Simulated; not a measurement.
# Rh4Er2, a composed functional: a self-consistent calculation at fixed positions

Program: an electronic-structure code (development build), plane waves with its own PAW datasets. The cell is a known structure type with other elements put in, at an estimated volume. It was generated, and needn't be a real material.

## Input

Lengths are in Å, energies in eV and positions fractional. Keys for the starting density, mixing and convergence are left out.

```yaml
crystal:
  lattice:
    - [0.0, 3.669622, 3.669622]
    - [3.669622, 0.0, 3.669622]
    - [3.669622, 3.669622, 0.0]
  atoms:
    - { symbol: Rh, position: [0.625, 0.625, 0.625] }
    - { symbol: Rh, position: [0.125, 0.625, 0.625] }
    - { symbol: Rh, position: [0.625, 0.625, 0.125] }
    - { symbol: Rh, position: [0.625, 0.125, 0.625] }
    - { symbol: Er, position: [0.0, 0.0, 0.0] }
    - { symbol: Er, position: [0.25, 0.25, 0.25] }
kpoints:
  mp_grid: { grid: [4, 4, 4], shift: [0.0, 0.0, 0.0] }
magnetization:
  spin_polarized: false
scf:
  occupations: { method: fermi_dirac }
  lower_state_search: "off"
hamiltonian:
  pseudopotentials: { kind: paw }
  xc: { exchange: { rpw86: 0.78, slater: 0.22 }, correlation: pbe }
basis:
  ecutwfc: 420
```

## Result

- Free energy: -49741.6299 eV per cell, -8290.2717 eV per atom (its zero depends on the PAW datasets)
- Energy extrapolated to zero smearing: -49741.0406 eV per cell
- Valence electrons: 112
- k-points at the start of the run: 8
- Spin: not polarised

Electrons near each atom are the smooth valence density's integral over a sphere (radii in Å: Rh 1.40, Er 1.40). The spheres may overlap, only waves up to 11 Å⁻¹ are summed, and the values aren't ionic charges.

| Atom | Electrons |
|---|---|
| Rh 1 | 16.53 |
| Rh 2 | 16.53 |
| Rh 3 | 16.53 |
| Rh 4 | 16.53 |
| Er 5 | 20.18 |
| Er 6 | 20.18 |

Long-wave Fourier components of the smooth valence density, as its integral over the cell times exp(-iG·r), in electrons:

| h k l | d, Å | Re | Im |
|---|---|---|---|
| 0 1 0 | 4.237 | -1.44 | 1.44 |
| 1 0 0 | 4.237 | -1.44 | 1.44 |
| 1 1 1 | 4.237 | -1.44 | -1.44 |
| 0 0 1 | 4.237 | -1.44 | 1.44 |
| 1 1 2 | 2.595 | 26.0 | 0.00 |
| 1 -1 0 | 2.595 | 26.0 | 0.00 |
| 0 1 -1 | 2.595 | 26.0 | 0.00 |
| 1 0 -1 | 2.595 | 26.0 | 0.00 |
| 1 2 1 | 2.595 | 26.0 | 0.00 |
| 2 1 1 | 2.595 | 26.0 | 0.00 |
| 0 2 1 | 2.213 | 22.3 | 22.3 |
| 1 2 0 | 2.213 | 22.3 | 22.3 |
| 1 2 2 | 2.213 | 22.3 | -22.3 |
| 1 -1 1 | 2.213 | 22.3 | -22.3 |

This state isn't known to be the ground state.
